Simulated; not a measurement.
# Se2Ir2, revPBE with spin-orbit coupling: a self-consistent calculation at fixed positions

Program: an electronic-structure code (development build), plane waves with its own PAW datasets. The cell is a known structure type with other elements put in, at an estimated volume. It was generated, and needn't be a real material.

## Input

Lengths are in Å, energies in eV and positions fractional. Keys for the starting density, mixing and convergence are left out.

```yaml
crystal:
  lattice:
    - [4.70249373, 0.0, 0.0]
    - [0.0, 4.70249373, 0.0]
    - [0.0, 0.0, 3.94564194]
  atoms:
    - { symbol: Se, position: [0.0, 0.5, 0.5] }
    - { symbol: Se, position: [0.5, 0.0, 0.5] }
    - { symbol: Ir, position: [0.0, 0.0, 0.0], spin: 1, spin_axis: [0.0, 0.0, 1.0] }
    - { symbol: Ir, position: [0.5, 0.5, 0.0], spin: 1, spin_axis: [0.0, 0.0, 1.0] }
kpoints:
  mp_grid: { grid: [4, 4, 5], shift: [0.0, 0.0, 0.5] }
magnetization:
  noncollinear: true
  spin_orbit: true
scf:
  occupations: { method: fermi_dirac }
hamiltonian:
  pseudopotentials: { kind: paw_fr }
  xc: revpbe
basis:
  ecutwfc: 420
```

## Result

- Free energy: -34895.9558 eV per cell, -8723.9889 eV per atom (its zero depends on the PAW datasets)
- Energy extrapolated to zero smearing: -34895.8589 eV per cell
- Valence electrons: 66
- k-points at the start of the run: 18
- Spin: spinor wavefunctions, with every site's spin moment under 0.01 μB

Electrons near each atom are the smooth valence density's integral over a sphere (radii in Å: Se 1.40, Ir 1.40). The spheres may overlap, only waves up to 11 Å⁻¹ are summed, and the values aren't ionic charges.

| Atom | Electrons |
|---|---|
| Se 1 | 14.60 |
| Se 2 | 14.60 |
| Ir 3 | 15.37 |
| Ir 4 | 15.37 |

Long-wave Fourier components of the smooth valence density, as its integral over the cell times exp(-iG·r), in electrons:

| h k l | d, Å | Re | Im |
|---|---|---|---|
| 0 0 1 | 3.946 | -0.43 | 0.00 |
| 1 1 0 | 3.325 | -1.23 | 0.00 |
| 1 -1 0 | 3.325 | -1.23 | 0.00 |
| 1 1 1 | 2.543 | 35.6 | 0.00 |
| 1 1 -1 | 2.543 | 35.6 | 0.00 |
| 1 -1 1 | 2.543 | 35.6 | 0.00 |
| 1 -1 -1 | 2.543 | 35.6 | 0.00 |
| 0 2 0 | 2.351 | 32.8 | 0.00 |
| 2 0 0 | 2.351 | 32.8 | 0.00 |
| 0 2 1 | 2.020 | -4.01 | 0.00 |
| 0 2 -1 | 2.020 | -4.01 | 0.00 |
| 2 0 1 | 2.020 | -4.01 | 0.00 |
| 2 0 -1 | 2.020 | -4.01 | 0.00 |
| 0 0 2 | 1.973 | 26.5 | 0.00 |

This state isn't known to be the ground state.
